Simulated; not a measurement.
# Cu2Si2Sr, PBE: a self-consistent calculation at fixed positions

Program: an electronic-structure code (development build), plane waves with its own PAW datasets. The cell is strained, with displaced atoms. It was generated, and needn't be a real material.

## Input

Lengths are in Å, energies in eV and positions fractional. Keys for the starting density, mixing and convergence are left out.

```yaml
crystal:
  lattice:
    - [-0.044988, 4.259123, -0.106251]
    - [4.15883, -0.044988, -0.129558]
    - [2.211157, 2.233557, -5.154772]
  atoms:
    - { symbol: Cu, position: [0.749364, 0.245254, 0.478032] }
    - { symbol: Cu, position: [0.252449, 0.741956, 0.481806] }
    - { symbol: Si, position: [0.356166, 0.375529, 0.251046] }
    - { symbol: Si, position: [0.630442, 0.600073, 0.768236] }
    - { symbol: Sr, position: [0.007368, 0.996656, 0.986856] }
kpoints:
  mp_grid: { grid: [5, 5, 4], shift: [0.5, 0.5, 0.0] }
magnetization:
  spin_polarized: false
scf:
  occupations: { method: fermi_dirac }
  lower_state_search: "off"
hamiltonian:
  pseudopotentials: { kind: paw }
  xc: pbe
basis:
  ecutwfc: 420
```

## Result

- Free energy: -18067.7758 eV per cell, -3613.5552 eV per atom (its zero depends on the PAW datasets)
- Energy extrapolated to zero smearing: -18067.7531 eV per cell
- Valence electrons: 56
- k-points at the start of the run: 51
- Spin: not polarised

Electrons near each atom are the smooth valence density's integral over a sphere (radii in Å: Cu 1.40, Si 1.40, Sr 1.40). The spheres may overlap, only waves up to 11 Å⁻¹ are summed, and the values aren't ionic charges.

| Atom | Electrons |
|---|---|
| Cu 1 | 18.64 |
| Cu 2 | 18.66 |
| Si 3 | 3.51 |
| Si 4 | 3.37 |
| Sr 5 | 8.15 |

Long-wave Fourier components of the smooth valence density, as its integral over the cell times exp(-iG·r), in electrons:

| h k l | d, Å | Re | Im |
|---|---|---|---|
| 0 0 1 | 5.025 | -26.4 | -3.73 |
| 1 0 1 | 3.991 | 3.72 | 0.37 |
| 0 1 1 | 3.925 | 3.36 | 0.58 |
| 1 0 0 | 3.848 | 3.24 | -0.38 |
| 0 1 0 | 3.755 | 2.81 | -0.10 |
| 1 -1 0 | 3.007 | -22.4 | 0.96 |
| 1 1 1 | 2.937 | -22.0 | -4.25 |
| 1 0 2 | 2.700 | 3.95 | 0.20 |
| 0 1 2 | 2.691 | 5.31 | 0.81 |
| 1 1 2 | 2.628 | 30.1 | 8.24 |
| 1 -1 -1 | 2.591 | 30.2 | -5.19 |
| 1 -1 1 | 2.570 | 30.8 | 2.18 |
| 1 0 -1 | 2.569 | 4.49 | -0.39 |
| 0 1 -1 | 2.531 | 4.88 | -0.19 |

This state isn't known to be the ground state.
